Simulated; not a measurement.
# Sb2Te2I2, HSE06: a self-consistent calculation at fixed positions

Program: an electronic-structure code (development build), plane waves with its own PAW datasets. The cell matches entry 1008205 of the Crystallography Open Database, at 1.037 times its volume per atom.

## Input

Lengths are in Å, energies in eV and positions fractional. Keys for the starting density, mixing and convergence are left out.

```yaml
crystal:
  lattice:
    - [7.662248, 0.0, 0.0]
    - [0.414106, 6.037791, 3.979349]
    - [-1.192517, -1.028098, 3.979349]
  atoms:
    - { symbol: Sb, position: [0.75337, 0.51507, 0.61913] }
    - { symbol: Sb, position: [0.24663, 0.48493, 0.38087] }
    - { symbol: Te, position: [0.09445, 0.25352, 0.92048] }
    - { symbol: Te, position: [0.90555, 0.74648, 0.07952] }
    - { symbol: I, position: [0.63647, 0.20036, 0.21804] }
    - { symbol: I, position: [0.36353, 0.79964, 0.78196] }
kpoints:
  mp_grid: { grid: [2, 2, 3], shift: [0, 0, 0] }
magnetization:
  spin_polarized: false
scf:
  occupations: { method: gaussian, width: 0.2669 }
hamiltonian:
  pseudopotentials: { kind: paw }
  xc: hse06
basis:
  ecutwfc: 420
```

## Result

The hybrid ran on the mesh above. Its free energy and density were then corrected to a 3×3×5 mesh, by adding the change that a PBE run showed between the two meshes.

- Free energy: -41982.6173 eV per cell, -6997.1029 eV per atom (its zero depends on the PAW datasets)
- Valence electrons: 96
- k-points at the start of the run: 8
- Spin: not polarised

Electrons near each atom are the smooth valence density's integral over a sphere (radii in Å: Sb 1.40, Te 1.40, I 1.40). The spheres may overlap, only waves up to 11 Å⁻¹ are summed, and the values aren't ionic charges.

| Atom | Electrons |
|---|---|
| Sb 1 | 12.84 |
| Sb 2 | 12.84 |
| Te 3 | 14.04 |
| Te 4 | 14.04 |
| I 5 | 15.06 |
| I 6 | 15.06 |

Long-wave Fourier components of the smooth valence density, as the integral over the cell of the density times exp(-iG·r), in electrons:

| h k l | d, Å | Re | Im |
|---|---|---|---|
| 1 0 0 | 7.274 | 4.20 | 0.00 |
| 0 1 0 | 6.841 | -17.5 | 0.00 |
| 1 1 0 | 5.410 | -3.27 | 0.00 |
| 1 -1 0 | 4.644 | -9.57 | 0.00 |
| 1 0 -1 | 3.980 | 3.07 | 0.00 |
| 0 1 1 | 3.979 | 3.07 | 0.00 |
| 0 0 1 | 3.888 | 9.36 | 0.00 |
| 1 -1 -1 | 3.885 | 9.35 | 0.00 |
| 2 0 0 | 3.637 | -15.3 | 0.00 |
| 2 1 0 | 3.434 | -22.6 | 0.00 |
| 0 2 0 | 3.421 | -19.9 | 0.00 |
| 1 2 0 | 3.294 | 9.11 | 0.00 |
| 1 1 1 | 3.197 | 31.8 | 0.00 |
| 2 0 -1 | 3.195 | 31.8 | 0.00 |

This state isn't known to be the ground state.
